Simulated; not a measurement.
# CuH2P2O8, PBE: a self-consistent calculation at fixed positions

Program: an electronic-structure code (development build), plane waves with its own PAW datasets. The cell is a known structure type with other elements put in, then strained and with its atoms displaced. It was generated, and needn't be a real material.

## Input

Lengths are in Å, energies in eV and positions fractional. Keys for the starting density, mixing and convergence are left out.

```yaml
crystal:
  lattice:
    - [4.321824, -1.0e-06, 0.009899]
    - [1.725288, 4.762203, 0.017707]
    - [0.400874, 1.637444, 5.908858]
  atoms:
    - { symbol: Cu, position: [0.011086, 0.980872, 0.01164] }
    - { symbol: H, position: [0.305643, 0.277503, 0.303332] }
    - { symbol: H, position: [0.709426, 0.727005, 0.690057] }
    - { symbol: P, position: [0.368397, 0.324895, 0.777869] }
    - { symbol: P, position: [0.638372, 0.687971, 0.220089] }
    - { symbol: O, position: [0.799593, 0.399249, 0.333531] }
    - { symbol: O, position: [0.207803, 0.606071, 0.680664] }
    - { symbol: O, position: [0.30629, 0.692189, 0.168513] }
    - { symbol: O, position: [0.673699, 0.320274, 0.839028] }
    - { symbol: O, position: [0.230638, 0.218287, 0.989664] }
    - { symbol: O, position: [0.771942, 0.771774, 0.99863] }
    - { symbol: O, position: [0.374423, 0.134394, 0.646087] }
    - { symbol: O, position: [0.614252, 0.861117, 0.360477] }
kpoints:
  mp_grid: { grid: [5, 4, 3], shift: [0.5, 0.5, 0.5] }
magnetization:
  spin_polarized: false
scf:
  occupations: { method: fermi_dirac }
  lower_state_search: "off"
hamiltonian:
  pseudopotentials: { kind: paw }
  xc: pbe
basis:
  ecutwfc: 420
```

## Result

- Free energy: -12691.9272 eV per cell, -976.3021 eV per atom (its zero depends on the PAW datasets)
- Energy extrapolated to zero smearing: -12691.8240 eV per cell
- Valence electrons: 79
- k-points at the start of the run: 30
- Spin: not polarised

Electrons near each atom are the smooth valence density's integral over a sphere (radii in Å: Cu 1.40, H 0.66, P 1.39, O 0.95). The spheres may overlap, only waves up to 11 Å⁻¹ are summed, and the values aren't ionic charges.

| Atom | Electrons |
|---|---|
| Cu 1 | 20.55 |
| H 2 | 0.27 |
| H 3 | 0.26 |
| P 4 | 13.24 |
| P 5 | 12.57 |
| O 6 | 5.96 |
| O 7 | 6.04 |
| O 8 | 6.04 |
| O 9 | 6.05 |
| O 10 | 6.07 |
| O 11 | 6.06 |
| O 12 | 5.92 |
| O 13 | 6.00 |

Long-wave Fourier components of the smooth valence density, as its integral over the cell times exp(-iG·r), in electrons:

| h k l | d, Å | Re | Im |
|---|---|---|---|
| 0 0 1 | 5.903 | 22.6 | -0.59 |
| 0 1 0 | 4.585 | 9.81 | 2.51 |
| 0 1 1 | 4.214 | 27.7 | 0.41 |
| 1 0 0 | 4.062 | 4.85 | -1.65 |
| 1 1 0 | 3.724 | 6.80 | 0.36 |
| 1 1 1 | 3.464 | 3.05 | 0.31 |
| 1 0 -1 | 3.393 | 8.72 | 0.29 |
| 1 0 1 | 3.301 | 24.7 | -2.79 |
| 0 1 -1 | 3.224 | 2.89 | 3.03 |
| 0 0 2 | 2.952 | 8.16 | -0.72 |
| 1 1 -1 | 2.908 | 24.5 | 2.34 |
| 0 1 2 | 2.858 | 27.7 | -1.61 |
| 1 -1 0 | 2.633 | 12.4 | -3.36 |
| 1 -1 -1 | 2.577 | 13.8 | -3.15 |

This state isn't known to be the ground state.
